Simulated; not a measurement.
# O2Se5SCs2, r2SCAN: a self-consistent calculation at fixed positions

Program: an electronic-structure code (development build), plane waves with its own PAW datasets. The cell is a crystal's, with a point defect. It was generated, and needn't be a real material.

## Input

Lengths are in Å, energies in eV and positions fractional. Keys for the starting density, mixing and convergence are left out.

```yaml
crystal:
  lattice:
    - [6.468237, 0.032578, -0.039384]
    - [3.199472, -6.853475, 0.080826]
    - [2.923619, 0.117809, -6.990338]
  atoms:
    - { symbol: O, position: [0.597936, 0.838724, 0.738412] }
    - { symbol: O, position: [0.44185, 0.158581, 0.242311] }
    - { symbol: Se, position: [0.199589, 0.616736, 0.73733] }
    - { symbol: S, position: [0.809179, 0.380685, 0.262201] }
    - { symbol: Se, position: [0.809496, 0.812108, 0.940335] }
    - { symbol: Se, position: [0.376726, 0.806497, 0.540677] }
    - { symbol: Se, position: [0.199998, 0.1646, 0.064843] }
    - { symbol: Se, position: [0.625319, 0.192948, 0.432416] }
    - { symbol: Cs, position: [0.163862, 0.703028, 0.236888] }
    - { symbol: Cs, position: [0.886225, 0.281192, 0.759034] }
kpoints:
  mp_grid: { grid: [4, 3, 3], shift: [0.0, 0.5, 0.0] }
magnetization:
  spin_polarized: false
scf:
  occupations: { method: fermi_dirac }
  lower_state_search: "off"
hamiltonian:
  pseudopotentials: { kind: paw }
  xc: r2scan
total_charge: 1
basis:
  ecutwfc: 500
```

## Result

- Free energy: -40806.0641 eV per cell, -4080.6064 eV per atom (its zero depends on the PAW datasets)
- Energy extrapolated to zero smearing: -40805.9260 eV per cell
- Valence electrons: 115
- k-points at the start of the run: 19
- Spin: not polarised

Electrons near each atom are the smooth valence density's integral over a sphere (radii in Å: O 0.95, Se 1.40, S 1.32, Cs 1.40). The spheres may overlap, only waves up to 11 Å⁻¹ are summed, and the values aren't ionic charges.

| Atom | Electrons |
|---|---|
| O 1 | 5.26 |
| O 2 | 5.29 |
| Se 3 | 15.02 |
| S 4 | 5.20 |
| Se 5 | 14.76 |
| Se 6 | 14.85 |
| Se 7 | 14.68 |
| Se 8 | 14.81 |
| Cs 9 | 6.66 |
| Cs 10 | 6.66 |

Long-wave Fourier components of the smooth valence density, as its integral over the cell times exp(-iG·r), in electrons:

| h k l | d, Å | Re | Im |
|---|---|---|---|
| 0 0 1 | 6.970 | -1.14 | 6.77 |
| 0 1 0 | 6.867 | 11.5 | 7.22 |
| 1 1 0 | 5.466 | -2.92 | 7.87 |
| 1 0 0 | 5.457 | -6.33 | -9.15 |
| 1 0 1 | 5.370 | 26.8 | 6.99 |
| 1 1 1 | 5.285 | -29.2 | 1.10 |
| 0 1 -1 | 4.965 | 30.9 | 7.25 |
| 0 1 1 | 4.822 | -24.7 | -8.73 |
| 1 1 -1 | 3.719 | -22.9 | -1.61 |
| 1 0 -1 | 3.685 | 23.0 | -5.02 |
| 1 2 0 | 3.633 | -20.6 | -5.68 |
| 1 -1 1 | 3.628 | 17.8 | -7.51 |
| 1 -1 0 | 3.625 | -19.1 | 3.85 |
| 1 0 2 | 3.605 | -37.8 | 5.36 |

This state isn't known to be the ground state.
